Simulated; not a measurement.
# Ca2Ag2F8, r2SCAN: a self-consistent calculation at fixed positions

Program: an electronic-structure code (development build), plane waves with its own PAW datasets. The cell is a slab in vacuum. It was generated, and needn't be a real material.

## Input

Lengths are in Å, energies in eV and positions fractional. Keys for the starting density, mixing and convergence are left out.

```yaml
crystal:
  lattice:
    - [5.639507, 0.0, 0.0]
    - [2.901746, -6.057897, 0.0]
    - [0.0, 0.0, 21.48027246]
  atoms:
    - { symbol: Ca, position: [0.159541, 0.663929, 0.47296672] }
    - { symbol: Ca, position: [0.570402, 0.86141, 0.58692518] }
    - { symbol: Ag, position: [0.457748, 0.051293, 0.42301551] }
    - { symbol: Ag, position: [0.812066, 0.288796, 0.52659954] }
    - { symbol: F, position: [0.694693, 0.941434, 0.48817478] }
    - { symbol: F, position: [0.156457, 0.999526, 0.515706] }
    - { symbol: F, position: [0.436295, 0.761508, 0.39571193] }
    - { symbol: F, position: [0.729317, 0.136488, 0.60428807] }
    - { symbol: F, position: [0.543038, 0.524919, 0.53959863] }
    - { symbol: F, position: [0.98906, 0.57531, 0.57162134] }
    - { symbol: F, position: [0.974617, 0.365897, 0.45893566] }
    - { symbol: F, position: [0.490682, 0.319053, 0.4236179] }
kpoints:
  mp_grid: { grid: [4, 3, 1], shift: [0.5, 0.0, 0.0] }
magnetization:
  spin_polarized: false
scf:
  occupations: { method: fermi_dirac }
  lower_state_search: "off"
hamiltonian:
  pseudopotentials: { kind: paw }
  xc: r2scan
efield:
  axis: 3
  dipole_correction: true
  amplitude: 0.146
basis:
  ecutwfc: 500
```

## Result

- Free energy: -25332.1479 eV per cell, -2111.0123 eV per atom (its zero depends on the PAW datasets)
- Energy extrapolated to zero smearing: -25332.0362 eV per cell
- Valence electrons: 114
- k-points at the start of the run: 6
- Spin: not polarised

Electrons near each atom are the smooth valence density's integral over a sphere (radii in Å: Ca 1.40, Ag 1.40, F 0.96). The spheres may overlap, only waves up to 11 Å⁻¹ are summed, and the values aren't ionic charges.

| Atom | Electrons |
|---|---|
| Ca 1 | 8.25 |
| Ca 2 | 8.27 |
| Ag 3 | 18.47 |
| Ag 4 | 19.00 |
| F 5 | 6.81 |
| F 6 | 6.72 |
| F 7 | 6.68 |
| F 8 | 6.69 |
| F 9 | 6.94 |
| F 10 | 6.70 |
| F 11 | 6.72 |
| F 12 | 6.75 |

Long-wave Fourier components of the smooth valence density, as its integral over the cell times exp(-iG·r), in electrons:

| h k l | d, Å | Re | Im |
|---|---|---|---|
| 0 0 1 | 21.480 | -104 | -2.42 |
| 0 0 2 | 10.740 | 78.2 | 4.03 |
| 0 0 3 | 7.160 | -44.3 | -4.23 |
| 0 1 0 | 6.058 | 10.7 | -11.6 |
| 0 1 1 | 5.830 | -8.36 | 7.52 |
| 0 1 -1 | 5.830 | -8.45 | 15.4 |
| 0 0 4 | 5.370 | 12.6 | 2.78 |
| 0 1 2 | 5.276 | 3.26 | -3.44 |
| 0 1 -2 | 5.276 | 2.00 | -18.4 |
| 1 1 0 | 5.139 | -1.94 | -6.19 |
| 1 0 0 | 5.086 | -17.3 | 15.1 |
| 1 1 1 | 4.998 | 0.01 | 12.3 |
| 1 1 -1 | 4.998 | 0.93 | 0.09 |
| 1 0 1 | 4.949 | 0.97 | -3.38 |

This state isn't known to be the ground state.
